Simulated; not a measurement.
# Cs2PGeMn2, a composed functional: a self-consistent calculation at fixed positions

Program: an electronic-structure code (development build), plane waves with its own PAW datasets. The cell is a crystal's, with a point defect. It was generated, and needn't be a real material.

## Input

Lengths are in Å, energies in eV and positions fractional. Keys for the starting density, mixing and convergence are left out.

```yaml
crystal:
  lattice:
    - [4.250885, 0.043451, 0.135337]
    - [0.043451, 4.563753, 0.041247]
    - [0.243416, 0.074187, 7.923471]
  atoms:
    - { symbol: Cs, position: [0.024698, 0.513092, 0.6446] }
    - { symbol: Cs, position: [0.495028, 0.00434, 0.357382] }
    - { symbol: P, position: [0.988855, 0.527456, 0.195835] }
    - { symbol: Ge, position: [0.491836, 0.018773, 0.803102] }
    - { symbol: Mn, position: [0.035038, 0.99027, 0.995661] }
    - { symbol: Mn, position: [0.512352, 0.4991, 0.998089] }
kpoints:
  mp_grid: { grid: [4, 4, 3], shift: [0.0, 0.0, 0.0] }
magnetization:
  spin_polarized: false
scf:
  occupations: { method: fermi_dirac, width: 0.0295 }
  lower_state_search: "off"
hamiltonian:
  pseudopotentials: { kind: paw }
  xc: { exchange: { pbe: 0.4, rpw86: 0.6 }, correlation: lda }
basis:
  ecutwfc: 420
```

## Result

- Free energy: -24539.2425 eV per cell, -4089.8737 eV per atom (its zero depends on the PAW datasets)
- Energy extrapolated to zero smearing: -24539.2201 eV per cell
- Valence electrons: 67
- k-points at the start of the run: 26
- Spin: not polarised

Electrons near each atom are the smooth valence density's integral over a sphere (radii in Å: Cs 1.40, P 1.39, Ge 1.40, Mn 1.40). The spheres may overlap, only waves up to 11 Å⁻¹ are summed, and the values aren't ionic charges.

| Atom | Electrons |
|---|---|
| Cs 1 | 6.76 |
| Cs 2 | 6.75 |
| P 3 | 4.42 |
| Ge 4 | 13.01 |
| Mn 5 | 14.19 |
| Mn 6 | 14.13 |

Long-wave Fourier components of the smooth valence density, as its integral over the cell times exp(-iG·r), in electrons:

| h k l | d, Å | Re | Im |
|---|---|---|---|
| 0 0 1 | 7.911 | 24.9 | 8.91 |
| 0 1 0 | 4.562 | 8.40 | 0.20 |
| 1 0 0 | 4.244 | -8.67 | -3.06 |
| 0 1 1 | 3.982 | 3.92 | 6.45 |
| 0 0 2 | 3.955 | 10.7 | 6.08 |
| 0 1 -1 | 3.923 | 1.32 | -5.97 |
| 1 0 1 | 3.841 | -1.67 | -7.26 |
| 1 0 -1 | 3.647 | -4.01 | 4.72 |
| 1 1 0 | 3.137 | 2.73 | -0.83 |
| 1 -1 0 | 3.079 | 2.71 | -5.96 |
| 0 1 2 | 3.015 | -4.94 | 14.5 |
| 1 0 2 | 2.988 | 6.05 | -13.6 |
| 1 1 1 | 2.976 | 19.6 | -9.53 |
| 0 1 -2 | 2.963 | -7.30 | -11.8 |

This state isn't known to be the ground state.
